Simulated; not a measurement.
# Nb6Pt2, r2SCANh: a self-consistent calculation at fixed positions

Program: an electronic-structure code (development build), plane waves with its own PAW datasets. The cell matches entry 1538194 of the Crystallography Open Database, at 1.022 times its volume per atom.

## Input

Lengths are in Å, energies in eV and positions fractional. Keys for the starting density, mixing and convergence are left out.

```yaml
crystal:
  lattice:
    - [5.147999, 0.0, 0.0]
    - [0.0, 5.147999, 0.0]
    - [0.0, 0.0, 5.147999]
  atoms:
    - { symbol: Nb, position: [0.25, 0.0, 0.5] }
    - { symbol: Nb, position: [0.5, 0.75, 0.0] }
    - { symbol: Nb, position: [0.75, 0.0, 0.5] }
    - { symbol: Nb, position: [0.5, 0.25, 0.0] }
    - { symbol: Nb, position: [0.0, 0.5, 0.75] }
    - { symbol: Nb, position: [0.0, 0.5, 0.25] }
    - { symbol: Pt, position: [0.0, 0.0, 0.0] }
    - { symbol: Pt, position: [0.5, 0.5, 0.5] }
kpoints:
  mp_grid: { grid: [2, 2, 2], shift: [0, 0, 0] }
magnetization:
  spin_polarized: false
scf:
  occupations: { method: methfessel_paxton, width: 0.018 }
hamiltonian:
  pseudopotentials: { kind: paw }
  xc: r2scanh
basis:
  ecutwfc: 500
```

## Result

The hybrid ran on the mesh above. Its free energy and density were then corrected to a 4×4×4 mesh, by adding the change that an r2SCAN run showed between the two meshes.

- Free energy: -52453.7314 eV per cell, -6556.7164 eV per atom (its zero depends on the PAW datasets)
- Valence electrons: 114
- k-points at the start of the run: 4
- Spin: not polarised

Electrons near each atom are the smooth valence density's integral over a sphere (radii in Å: Nb 1.40, Pt 1.40). The spheres may overlap, only waves up to 11 Å⁻¹ are summed, and the values aren't ionic charges.

| Atom | Electrons |
|---|---|
| Nb 1 | 11.47 |
| Nb 2 | 11.47 |
| Nb 3 | 11.47 |
| Nb 4 | 11.47 |
| Nb 5 | 11.47 |
| Nb 6 | 11.47 |
| Pt 7 | 17.23 |
| Pt 8 | 17.23 |

Long-wave Fourier components of the smooth valence density, as its integral over the cell times exp(-iG·r), in electrons:

| h k l | d, Å | Re | Im |
|---|---|---|---|
| 0 1 1 | 3.640 | 8.94 | 0.00 |
| 0 1 -1 | 3.640 | 8.94 | 0.00 |
| 1 0 1 | 3.640 | 8.94 | 0.00 |
| 1 0 -1 | 3.640 | 8.94 | 0.00 |
| 1 1 0 | 3.640 | 8.94 | 0.00 |
| 1 -1 0 | 3.640 | 8.94 | 0.00 |
| 0 0 2 | 2.574 | 29.8 | 0.00 |
| 0 2 0 | 2.574 | 29.8 | 0.00 |
| 2 0 0 | 2.574 | 29.8 | 0.00 |
| 0 1 2 | 2.302 | 18.7 | 0.00 |
| 0 1 -2 | 2.302 | 18.7 | 0.00 |
| 0 2 1 | 2.302 | -18.7 | 0.00 |
| 0 2 -1 | 2.302 | -18.7 | 0.00 |
| 1 0 2 | 2.302 | -18.7 | 0.00 |

This state isn't known to be the ground state.
